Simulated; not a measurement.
# I6Cs2Pt, a composed functional: a self-consistent calculation at fixed positions

Program: an electronic-structure code (development build), plane waves with its own PAW datasets. The cell is a slab in vacuum. It was generated, and needn't be a real material.

## Input

Lengths are in Å, energies in eV and positions fractional. Keys for the starting density, mixing and convergence are left out.

```yaml
crystal:
  lattice:
    - [7.792937, 0.0, 0.0]
    - [-0.004675, 7.793463, 0.0]
    - [0.0, 0.0, 20.26300115]
  atoms:
    - { symbol: I, position: [0.115962, 0.90905, 0.55316283] }
    - { symbol: I, position: [0.621749, 0.430292, 0.55846807] }
    - { symbol: I, position: [0.37324, 0.63529, 0.41948377] }
    - { symbol: I, position: [0.903559, 0.122834, 0.43176453] }
    - { symbol: I, position: [0.332949, 0.103832, 0.43431051] }
    - { symbol: I, position: [0.905397, 0.626988, 0.44410718] }
    - { symbol: Cs, position: [0.608609, 0.896549, 0.58051624] }
    - { symbol: Cs, position: [0.119592, 0.384018, 0.54304331] }
    - { symbol: Pt, position: [0.112829, 0.913744, 0.42661151] }
kpoints:
  mp_grid: { grid: [3, 3, 1], shift: [0.0, 0.0, 0.0] }
magnetization:
  spin_polarized: false
scf:
  occupations: { method: fermi_dirac }
  lower_state_search: "off"
hamiltonian:
  pseudopotentials: { kind: paw }
  xc: { exchange: rpbe, correlation: lda }
efield:
  axis: 3
  dipole_correction: true
basis:
  ecutwfc: 420
```

## Result

- Free energy: -69615.2975 eV per cell, -7735.0331 eV per atom (its zero depends on the PAW datasets)
- Energy extrapolated to zero smearing: -69615.1834 eV per cell
- Valence electrons: 138
- k-points at the start of the run: 5
- Spin: not polarised

Electrons near each atom are the smooth valence density's integral over a sphere (radii in Å: I 1.40, Cs 1.40, Pt 1.40). The spheres may overlap, only waves up to 11 Å⁻¹ are summed, and the values aren't ionic charges.

| Atom | Electrons |
|---|---|
| I 1 | 15.19 |
| I 2 | 15.14 |
| I 3 | 15.07 |
| I 4 | 15.35 |
| I 5 | 15.40 |
| I 6 | 15.15 |
| Cs 7 | 6.69 |
| Cs 8 | 6.76 |
| Pt 9 | 17.44 |

Long-wave Fourier components of the smooth valence density, as its integral over the cell times exp(-iG·r), in electrons:

| h k l | d, Å | Re | Im |
|---|---|---|---|
| 0 0 1 | 20.263 | -125 | -17.6 |
| 0 0 2 | 10.132 | 88.5 | 30.1 |
| 0 1 0 | 7.793 | 15.5 | 12.3 |
| 1 0 0 | 7.793 | 19.5 | -17.6 |
| 0 1 1 | 7.274 | -9.66 | -17.2 |
| 0 1 -1 | 7.274 | -17.4 | -3.99 |
| 1 0 1 | 7.274 | -28.9 | 7.30 |
| 1 0 -1 | 7.274 | -8.48 | 24.1 |
| 0 0 3 | 6.754 | -40.6 | -34.3 |
| 0 1 2 | 6.177 | 1.62 | 17.9 |
| 0 1 -2 | 6.177 | 14.9 | -5.89 |
| 1 0 2 | 6.177 | 33.1 | 4.24 |
| 1 0 -2 | 6.177 | -0.70 | -25.1 |
| 1 -1 0 | 5.512 | 12.8 | -29.4 |

This state isn't known to be the ground state.
